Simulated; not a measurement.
# K3Au3Sb2, r2SCAN: a self-consistent calculation at fixed positions

Program: an electronic-structure code (development build), plane waves with its own PAW datasets. The cell matches entry 1510504 of the Crystallography Open Database, at 1.008 times its volume per atom.

## Input

Lengths are in Å, energies in eV and positions fractional. Keys for the starting density, mixing and convergence are left out.

```yaml
crystal:
  lattice:
    - [6.214957, 0.0, 0.0]
    - [-3.107478, 5.382315, 0.0]
    - [-3.107478, 1.794105, 7.192955]
  atoms:
    - { symbol: K, position: [0.5, 0.5, 0.5] }
    - { symbol: Au, position: [0.5, 0.0, 0.0] }
    - { symbol: Au, position: [0.0, 0.5, 0.0] }
    - { symbol: Au, position: [0.5, 0.5, 0.0] }
    - { symbol: Sb, position: [0.2423, 0.7577, 0.7269] }
    - { symbol: Sb, position: [0.7577, 0.2423, 0.2731] }
    - { symbol: K, position: [0.0807, 0.9193, 0.2421] }
    - { symbol: K, position: [0.9193, 0.0807, 0.7579] }
kpoints:
  mp_grid: { grid: [4, 4, 3], shift: [0.5, 0.5, 0.5] }
magnetization:
  spin_polarized: false
scf:
  occupations: { method: fermi_dirac }
  lower_state_search: "off"
hamiltonian:
  pseudopotentials: { kind: paw }
  xc: r2scan
basis:
  ecutwfc: 500
```

## Result

- Free energy: -57120.5870 eV per cell, -7140.0734 eV per atom (its zero depends on the PAW datasets)
- Energy extrapolated to zero smearing: -57120.5869 eV per cell
- Valence electrons: 114
- k-points at the start of the run: 16
- Spin: not polarised

Electrons near each atom are the smooth valence density's integral over a sphere (radii in Å: K 1.40, Au 1.40, Sb 1.40). The spheres may overlap, only waves up to 11 Å⁻¹ are summed, and the values aren't ionic charges.

| Atom | Electrons |
|---|---|
| K 1 | 7.80 |
| Au 2 | 17.88 |
| Au 3 | 17.88 |
| Au 4 | 17.88 |
| Sb 5 | 13.25 |
| Sb 6 | 13.25 |
| K 7 | 7.85 |
| K 8 | 7.85 |

Long-wave Fourier components of the smooth valence density, as its integral over the cell times exp(-iG·r), in electrons:

| h k l | d, Å | Re | Im |
|---|---|---|---|
| 0 0 1 | 7.193 | 41.2 | 0.00 |
| 1 0 0 | 5.222 | -9.56 | 0.00 |
| 0 1 0 | 5.222 | -9.56 | 0.00 |
| 1 -1 -1 | 5.222 | -9.56 | 0.00 |
| 1 -1 0 | 4.816 | -25.5 | 0.00 |
| 0 1 1 | 4.816 | -25.5 | 0.00 |
| 1 0 -1 | 4.816 | -25.5 | 0.00 |
| 0 1 -1 | 3.810 | 7.46 | 0.00 |
| 1 0 1 | 3.810 | 7.46 | 0.00 |
| 1 -1 -2 | 3.810 | 7.46 | 0.00 |
| 0 0 2 | 3.596 | 15.0 | 0.00 |
| 1 0 -2 | 3.367 | -22.6 | 0.00 |
| 1 -1 1 | 3.367 | -22.6 | 0.00 |
| 0 1 2 | 3.367 | -22.6 | 0.00 |

This state isn't known to be the ground state.
